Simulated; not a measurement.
# H8Cl2N4Zn, PBE: a self-consistent calculation at fixed positions

Program: an electronic-structure code (development build), plane waves with its own PAW datasets. The cell is disordered. It was generated, and needn't be a real material.

## Input

Lengths are in Å, energies in eV and positions fractional. Keys for the starting density, mixing and convergence are left out.

```yaml
crystal:
  lattice:
    - [4.645212, -0.306568, -0.300077]
    - [0.287465, 6.251871, -0.638887]
    - [0.054324, -0.897915, 5.000017]
  atoms:
    - { symbol: H, position: [0.510002, 0.826069, 0.040478] }
    - { symbol: H, position: [0.184303, 0.617898, 0.773918] }
    - { symbol: H, position: [0.814189, 0.941907, 0.126854] }
    - { symbol: H, position: [0.000805, 0.336571, 0.901655] }
    - { symbol: Cl, position: [0.958414, 0.938634, 0.549715] }
    - { symbol: Cl, position: [0.340829, 0.280703, 0.618493] }
    - { symbol: "N", position: [0.474622, 0.935039, 0.729387] }
    - { symbol: "N", position: [0.858205, 0.615524, 0.096066] }
    - { symbol: "N", position: [0.975253, 0.236281, 0.223112] }
    - { symbol: "N", position: [0.440593, 0.17331, 0.126153] }
    - { symbol: H, position: [0.061476, 0.85023, 0.926205] }
    - { symbol: H, position: [0.525242, 0.58024, 0.871027] }
    - { symbol: H, position: [0.7017, 0.211776, 0.859522] }
    - { symbol: H, position: [0.545335, 0.95823, 0.349996] }
    - { symbol: Zn, position: [0.364182, 0.60005, 0.307826] }
kpoints:
  mp_grid: { grid: [4, 3, 4], shift: [0.0, 0.5, 0.0] }
magnetization:
  spin_polarized: false
scf:
  occupations: { method: fermi_dirac }
  lower_state_search: "off"
hamiltonian:
  pseudopotentials: { kind: paw }
  xc: pbe
basis:
  ecutwfc: 420
```

## Result

- Free energy: -7113.2307 eV per cell, -474.2154 eV per atom (its zero depends on the PAW datasets)
- Energy extrapolated to zero smearing: -7113.1236 eV per cell
- Valence electrons: 54
- k-points at the start of the run: 26
- Spin: not polarised

Electrons near each atom are the smooth valence density's integral over a sphere (radii in Å: H 0.66, Cl 1.28, N 1.02, Zn 1.40). The spheres may overlap, only waves up to 11 Å⁻¹ are summed, and the values aren't ionic charges.

| Atom | Electrons |
|---|---|
| H 1 | 0.46 |
| H 2 | 0.45 |
| H 3 | 0.44 |
| H 4 | 0.43 |
| Cl 5 | 6.06 |
| Cl 6 | 6.08 |
| N 7 | 4.25 |
| N 8 | 4.25 |
| N 9 | 4.17 |
| N 10 | 4.19 |
| H 11 | 0.42 |
| H 12 | 0.45 |
| H 13 | 0.41 |
| H 14 | 0.46 |
| Zn 15 | 10.71 |

Long-wave Fourier components of the smooth valence density, as its integral over the cell times exp(-iG·r), in electrons:

| h k l | d, Å | Re | Im |
|---|---|---|---|
| 0 1 0 | 6.046 | -0.24 | 0.49 |
| 0 0 1 | 4.879 | -2.57 | -8.30 |
| 1 0 0 | 4.660 | -5.90 | -7.93 |
| 0 1 -1 | 4.443 | -4.38 | -10.7 |
| 1 -1 0 | 3.737 | 3.94 | 6.00 |
| 1 1 0 | 3.646 | 1.06 | 4.22 |
| 1 0 -1 | 3.451 | 2.73 | 5.87 |
| 0 1 1 | 3.370 | -0.19 | 7.90 |
| 1 0 1 | 3.294 | -0.82 | 5.85 |
| 1 1 -1 | 3.254 | -6.09 | 2.97 |
| 1 -1 1 | 3.178 | 1.70 | -6.14 |
| 0 2 0 | 3.023 | -0.60 | -7.43 |
| 0 2 -1 | 2.962 | 10.9 | -6.06 |
| 1 -1 -1 | 2.793 | -11.8 | -4.50 |

This state isn't known to be the ground state.
